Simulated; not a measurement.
# O8K3As4, r2SCAN: a self-consistent calculation at fixed positions

Program: an electronic-structure code (development build), plane waves with its own PAW datasets. The cell is a crystal's, with a point defect. It was generated, and needn't be a real material.

## Input

Lengths are in Å, energies in eV and positions fractional. Keys for the starting density, mixing and convergence are left out.

```yaml
crystal:
  lattice:
    - [7.163097, 0.10749, 0.119902]
    - [0.112436, 7.371545, -0.118261]
    - [0.090405, -0.085245, 5.545271]
  atoms:
    - { symbol: O, position: [0.283047, 0.055097, 0.253201] }
    - { symbol: O, position: [0.716984, 0.939468, 0.747594] }
    - { symbol: O, position: [0.283495, 0.442713, 0.744984] }
    - { symbol: O, position: [0.715348, 0.561468, 0.258837] }
    - { symbol: K, position: [0.376714, 0.404702, 0.245636] }
    - { symbol: K, position: [0.36811, 0.098812, 0.748913] }
    - { symbol: K, position: [0.628135, 0.902751, 0.25248] }
    - { symbol: O, position: [0.258381, 0.748854, 0.999639] }
    - { symbol: O, position: [0.730999, 0.250883, 0.4934] }
    - { symbol: O, position: [0.742183, 0.258622, 0.012469] }
    - { symbol: O, position: [0.259622, 0.754733, 0.493567] }
    - { symbol: As, position: [0.136708, 0.871914, 0.248733] }
    - { symbol: As, position: [0.861792, 0.137054, 0.746699] }
    - { symbol: As, position: [0.144974, 0.631769, 0.756378] }
    - { symbol: As, position: [0.859326, 0.381394, 0.255539] }
kpoints:
  mp_grid: { grid: [3, 3, 3], shift: [0.5, 0.0, 0.0] }
magnetization:
  spin_polarized: false
scf:
  occupations: { method: cold, width: 0.1849 }
  lower_state_search: "off"
hamiltonian:
  pseudopotentials: { kind: paw }
  xc: r2scan
basis:
  ecutwfc: 500
```

## Result

- Free energy: -28634.8447 eV per cell, -1908.9896 eV per atom (its zero depends on the PAW datasets)
- Energy extrapolated to zero smearing: -28634.8606 eV per cell
- Valence electrons: 135
- k-points at the start of the run: 14
- Spin: not polarised

Electrons near each atom are the smooth valence density's integral over a sphere (radii in Å: O 0.95, K 1.40, As 1.40). The spheres may overlap, only waves up to 11 Å⁻¹ are summed, and the values aren't ionic charges.

| Atom | Electrons |
|---|---|
| O 1 | 5.72 |
| O 2 | 5.59 |
| O 3 | 5.73 |
| O 4 | 5.74 |
| K 5 | 7.84 |
| K 6 | 7.85 |
| K 7 | 7.85 |
| O 8 | 5.79 |
| O 9 | 5.69 |
| O 10 | 5.74 |
| O 11 | 5.71 |
| As 12 | 15.10 |
| As 13 | 14.65 |
| As 14 | 15.13 |
| As 15 | 15.24 |

Long-wave Fourier components of the smooth valence density, as its integral over the cell times exp(-iG·r), in electrons:

| h k l | d, Å | Re | Im |
|---|---|---|---|
| 0 1 0 | 7.366 | 5.28 | -3.85 |
| 1 0 0 | 7.158 | 11.7 | -5.68 |
| 0 0 1 | 5.541 | -0.82 | -8.13 |
| 1 1 0 | 5.215 | 29.6 | 5.79 |
| 1 -1 0 | 5.056 | -36.7 | -0.28 |
| 0 1 -1 | 4.498 | -4.95 | -4.69 |
| 1 0 1 | 4.455 | 6.30 | 3.36 |
| 0 1 1 | 4.361 | 3.69 | 6.07 |
| 1 0 -1 | 4.311 | -5.34 | -5.65 |
| 1 -1 1 | 3.823 | -30.4 | -5.58 |
| 1 1 1 | 3.801 | -32.8 | 0.00 |
| 1 1 -1 | 3.794 | 33.3 | 1.51 |
| 0 2 0 | 3.683 | -1.01 | 6.46 |
| 1 -1 -1 | 3.652 | 29.6 | 5.64 |

This state isn't known to be the ground state.
